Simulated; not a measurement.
# CH4, r2SCAN: a self-consistent calculation at fixed positions

Program: an electronic-structure code (development build), plane waves with its own PAW datasets. The system is an isolated atom, molecule or cluster in a periodic box.

## Input

Lengths are in Å, energies in eV and positions fractional. Keys for the starting density, mixing and convergence are left out.

```yaml
crystal:
  lattice:
    - [9.523586, 0.0, 0.0]
    - [0.0, 9.508069, 0.0]
    - [0.0, 0.0, 9.516364]
  atoms:
    - { symbol: C, position: [0.501372046, 0.506851694, 0.506608214] }
    - { symbol: H, position: [0.503435842, 0.416943295, 0.583420105] }
    - { symbol: H, position: [0.583736027, 0.567605063, 0.48424684] }
    - { symbol: H, position: [0.461255516, 0.480442928, 0.416579895] }
    - { symbol: H, position: [0.416263973, 0.583056705, 0.556348427] }
kpoints:
  mp_grid: { grid: [1, 1, 1], shift: [0.0, 0.0, 0.0] }
magnetization:
  spin_polarized: false
scf:
  occupations: { method: fermi_dirac, width: 0.0257 }
  lower_state_search: "off"
hamiltonian:
  pseudopotentials: { kind: paw }
  xc: r2scan
basis:
  ecutwfc: 500
```

## Result

- Free energy: -315.9441 eV per cell, -63.1888 eV per atom (its zero depends on the PAW datasets)
- Energy extrapolated to zero smearing: -315.9441 eV per cell
- Valence electrons: 8
- k-points at the start of the run: 1
- Spin: not polarised

Electrons near each atom are the smooth valence density's integral over a sphere (radii in Å: C 1.06, H 0.66). The spheres may overlap, only waves up to 11 Å⁻¹ are summed, and the values aren't ionic charges.

| Atom | Electrons |
|---|---|
| C 1 | 4.71 |
| H 2 | 0.83 |
| H 3 | 1.00 |
| H 4 | 1.05 |
| H 5 | 0.77 |

Long-wave Fourier components of the smooth valence density, as its integral over the cell times exp(-iG·r), in electrons:

| h k l | d, Å | Re | Im |
|---|---|---|---|
| 1 0 0 | 9.524 | -7.34 | -0.17 |
| 0 0 1 | 9.516 | -7.32 | 0.41 |
| 0 1 0 | 9.508 | -7.29 | 0.44 |
| 1 0 1 | 6.732 | 6.79 | -0.25 |
| 1 0 -1 | 6.732 | 6.65 | 0.48 |
| 1 1 0 | 6.729 | 6.74 | -0.18 |
| 1 -1 0 | 6.729 | 6.67 | 0.47 |
| 0 1 1 | 6.726 | 6.70 | -0.76 |
| 0 1 -1 | 6.726 | 6.66 | -0.15 |
| 1 1 1 | 5.494 | -6.26 | 0.62 |
| 1 1 -1 | 5.494 | -6.08 | -0.12 |
| 1 -1 1 | 5.494 | -6.13 | -0.27 |
| 1 -1 -1 | 5.494 | -6.11 | -0.61 |
| 2 0 0 | 4.762 | 5.70 | 0.29 |

This state isn't known to be the ground state.
